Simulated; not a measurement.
# CeP, PBE +U: a self-consistent calculation at fixed positions

Program: an electronic-structure code (development build), plane waves with its own PAW datasets. The cell is a known structure type with other elements put in, at an estimated volume. It was generated, and needn't be a real material.

## Input

Lengths are in Å, energies in eV and positions fractional. Keys for the starting density, mixing and convergence are left out.

```yaml
crystal:
  lattice:
    - [0.0, 2.87543916, 2.87543916]
    - [2.87543916, 0.0, 2.87543916]
    - [2.87543916, 2.87543916, 0.0]
  atoms:
    - { symbol: Ce, position: [0.0, 0.0, 0.0], spin: 1.0 }
    - { symbol: P, position: [0.5, 0.5, 0.5] }
kpoints:
  mp_grid: { grid: [5, 5, 5], shift: [0.0, 0.0, 0.0] }
magnetization:
  spin_polarized: true
scf:
  occupations: { method: fermi_dirac }
hamiltonian:
  pseudopotentials: { kind: paw }
  xc: pbe
  hubbard:
    projectors: all-electron-ortho-atomic
    sites: [{ species: Ce, l: f, u_eff: 6.94 }]
basis:
  ecutwfc: 420
```

## Result

- Free energy: -7333.3536 eV per cell, -3666.6768 eV per atom (its zero depends on the PAW datasets)
- Energy extrapolated to zero smearing: -7333.3463 eV per cell
- Valence electrons: 17
- k-points at the start of the run: 63 (the crystal's symmetry wasn't imposed)
- Spin: collinear
- Total spin moment of the cell: about 0.9 μB

Electrons near each atom are the smooth valence density's integral over a sphere (radii in Å: Ce 1.40, P 1.39). The spheres may overlap, only waves up to 11 Å⁻¹ are summed, and the values aren't ionic charges. The spin moments are the program's own, from other spheres that don't overlap.

| Atom | Electrons | Spin moment, μB |
|---|---|---|
| Ce 1 | 9.38 | 0.96 |
| P 2 | 4.68 | -0.05 |

Eigenvalues of the Hubbard occupation matrices (spin up; spin down):

- Ce 1 4f: 0.00 0.00 0.00 0.00 0.01 0.01 0.98; 0.00 0.00 0.00 0.00 0.01 0.01 0.01

Long-wave Fourier components of the smooth valence density, as its integral over the cell times exp(-iG·r), in electrons:

| h k l | d, Å | Re | Im |
|---|---|---|---|
| 0 0 1 | 3.320 | 3.10 | 0.00 |
| 0 1 0 | 3.320 | 3.10 | 0.00 |
| 1 0 0 | 3.320 | 3.10 | 0.00 |
| 1 1 1 | 3.320 | 3.10 | 0.00 |
| 0 1 1 | 2.875 | 5.94 | 0.00 |
| 1 0 1 | 2.875 | 5.94 | 0.00 |
| 1 1 0 | 2.875 | 5.94 | 0.00 |
| 0 1 -1 | 2.033 | 1.98 | 0.00 |
| 1 0 -1 | 2.033 | 2.00 | 0.00 |
| 1 1 2 | 2.033 | 2.00 | 0.00 |
| 1 2 1 | 2.033 | 1.98 | 0.00 |
| 1 -1 0 | 2.033 | 1.98 | 0.00 |
| 2 1 1 | 2.033 | 2.00 | 0.00 |
| 0 1 2 | 1.734 | 0.71 | 0.00 |

This state isn't known to be the ground state. An open f shell has many self-consistent states, and a run often ends in a higher one.
